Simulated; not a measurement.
# CsZn4As3, r2SCAN: a self-consistent calculation at fixed positions

Program: an electronic-structure code (development build), plane waves with its own PAW datasets. The cell is a known structure type with other elements put in, at an estimated volume. It was generated, and needn't be a real material.

## Input

Lengths are in Å, energies in eV and positions fractional. Keys for the starting density, mixing and convergence are left out.

```yaml
crystal:
  lattice:
    - [4.208773, 0.0, 0.0]
    - [0.0, 4.208773, 0.0]
    - [0.0, 0.0, 10.091139]
  atoms:
    - { symbol: Cs, position: [0.0, 0.0, 0.5] }
    - { symbol: Zn, position: [0.0, 0.5, 0.16323] }
    - { symbol: Zn, position: [0.5, 0.0, 0.16323] }
    - { symbol: Zn, position: [0.0, 0.5, 0.83677] }
    - { symbol: Zn, position: [0.5, 0.0, 0.83677] }
    - { symbol: As, position: [0.5, 0.5, 0.3015] }
    - { symbol: As, position: [0.5, 0.5, 0.6985] }
    - { symbol: As, position: [0.0, 0.0, 0.0] }
kpoints:
  mp_grid: { grid: [4, 4, 2], shift: [0.5, 0.5, 0.0] }
magnetization:
  spin_polarized: false
scf:
  occupations: { method: fermi_dirac }
  lower_state_search: "off"
hamiltonian:
  pseudopotentials: { kind: paw }
  xc: r2scan
basis:
  ecutwfc: 500
```

## Result

- Free energy: -33585.5460 eV per cell, -4198.1933 eV per atom (its zero depends on the PAW datasets)
- Energy extrapolated to zero smearing: -33585.5459 eV per cell
- Valence electrons: 102
- k-points at the start of the run: 6
- Spin: not polarised

Electrons near each atom are the smooth valence density's integral over a sphere (radii in Å: Cs 1.40, Zn 1.40, As 1.40). The spheres may overlap, only waves up to 11 Å⁻¹ are summed, and the values aren't ionic charges.

| Atom | Electrons |
|---|---|
| Cs 1 | 6.69 |
| Zn 2 | 11.23 |
| Zn 3 | 11.23 |
| Zn 4 | 11.23 |
| Zn 5 | 11.23 |
| As 6 | 14.20 |
| As 7 | 14.20 |
| As 8 | 14.26 |

Long-wave Fourier components of the smooth valence density, as its integral over the cell times exp(-iG·r), in electrons:

| h k l | d, Å | Re | Im |
|---|---|---|---|
| 0 0 1 | 10.091 | 21.1 | 0.00 |
| 0 0 2 | 5.046 | -21.0 | 0.00 |
| 0 1 0 | 4.209 | -7.30 | 0.00 |
| 1 0 0 | 4.209 | -7.30 | 0.00 |
| 0 1 1 | 3.885 | 14.6 | 0.00 |
| 0 1 -1 | 3.885 | 14.6 | 0.00 |
| 1 0 1 | 3.885 | 14.6 | 0.00 |
| 1 0 -1 | 3.885 | 14.6 | 0.00 |
| 0 0 3 | 3.364 | -10.5 | 0.00 |
| 0 1 2 | 3.232 | 30.9 | 0.00 |
| 0 1 -2 | 3.232 | 30.9 | 0.00 |
| 1 0 2 | 3.232 | 30.9 | 0.00 |
| 1 0 -2 | 3.232 | 30.9 | 0.00 |
| 1 1 0 | 2.976 | -0.44 | 0.00 |

This state isn't known to be the ground state.
